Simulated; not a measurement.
# Br4S2Sc4, PBE: a self-consistent calculation at fixed positions

Program: an electronic-structure code (development build), plane waves with its own PAW datasets. The cell is a known structure type with other elements put in, then strained and with its atoms displaced. It was generated, and needn't be a real material.

## Input

Lengths are in Å, energies in eV and positions fractional. Keys for the starting density, mixing and convergence are left out.

```yaml
crystal:
  lattice:
    - [2.094779, 3.588551, -0.013982]
    - [-2.020673, 3.545766, -0.048301]
    - [0.122071, -0.127904, 14.60714]
  atoms:
    - { symbol: Br, position: [0.351198, 0.311014, 0.057136] }
    - { symbol: Br, position: [0.66642, 0.701691, 0.559222] }
    - { symbol: Br, position: [0.326009, 0.342075, 0.431117] }
    - { symbol: Br, position: [0.651793, 0.682525, 0.933345] }
    - { symbol: S, position: [0.976977, 0.995594, 0.260206] }
    - { symbol: S, position: [0.003987, 0.985069, 0.748495] }
    - { symbol: Sc, position: [0.342394, 0.334598, 0.894493] }
    - { symbol: Sc, position: [0.641683, 0.662096, 0.397322] }
    - { symbol: Sc, position: [0.348113, 0.339344, 0.598622] }
    - { symbol: Sc, position: [0.667897, 0.657936, 0.108302] }
kpoints:
  mp_grid: { grid: [5, 5, 2], shift: [0.0, 0.5, 0.0] }
magnetization:
  spin_polarized: false
scf:
  occupations: { method: gaussian, width: 0.0354 }
  lower_state_search: "off"
hamiltonian:
  pseudopotentials: { kind: paw }
  xc: pbe
basis:
  ecutwfc: 420
```

## Result

- Free energy: -21484.3561 eV per cell, -2148.4356 eV per atom (its zero depends on the PAW datasets)
- Energy extrapolated to zero smearing: -21484.3533 eV per cell
- Valence electrons: 84
- k-points at the start of the run: 26
- Spin: not polarised

Electrons near each atom are the smooth valence density's integral over a sphere (radii in Å: Br 1.40, S 1.32, Sc 1.40). The spheres may overlap, only waves up to 11 Å⁻¹ are summed, and the values aren't ionic charges.

| Atom | Electrons |
|---|---|
| Br 1 | 6.55 |
| Br 2 | 6.60 |
| Br 3 | 6.58 |
| Br 4 | 6.53 |
| S 5 | 5.15 |
| S 6 | 5.13 |
| Sc 7 | 9.97 |
| Sc 8 | 10.03 |
| Sc 9 | 9.94 |
| Sc 10 | 9.78 |

Long-wave Fourier components of the smooth valence density, as its integral over the cell times exp(-iG·r), in electrons:

| h k l | d, Å | Re | Im |
|---|---|---|---|
| 0 0 1 | 14.604 | -0.87 | -0.35 |
| 0 0 2 | 7.302 | 16.3 | 1.69 |
| 0 0 3 | 4.868 | -0.48 | 0.33 |
| 0 0 4 | 3.651 | -18.1 | -0.96 |
| 1 0 0 | 3.597 | -17.5 | 0.33 |
| 1 1 0 | 3.566 | -13.0 | 1.21 |
| 0 1 0 | 3.532 | -14.4 | 0.65 |
| 1 0 1 | 3.497 | 10.2 | 0.45 |
| 1 0 -1 | 3.488 | -9.87 | 0.27 |
| 1 1 -1 | 3.479 | 9.98 | -0.02 |
| 0 1 -1 | 3.451 | -9.14 | -1.31 |
| 1 1 1 | 3.450 | -11.4 | -0.47 |
| 0 1 1 | 3.415 | 9.41 | -0.18 |
| 1 0 2 | 3.234 | -13.6 | -1.44 |

This state isn't known to be the ground state.
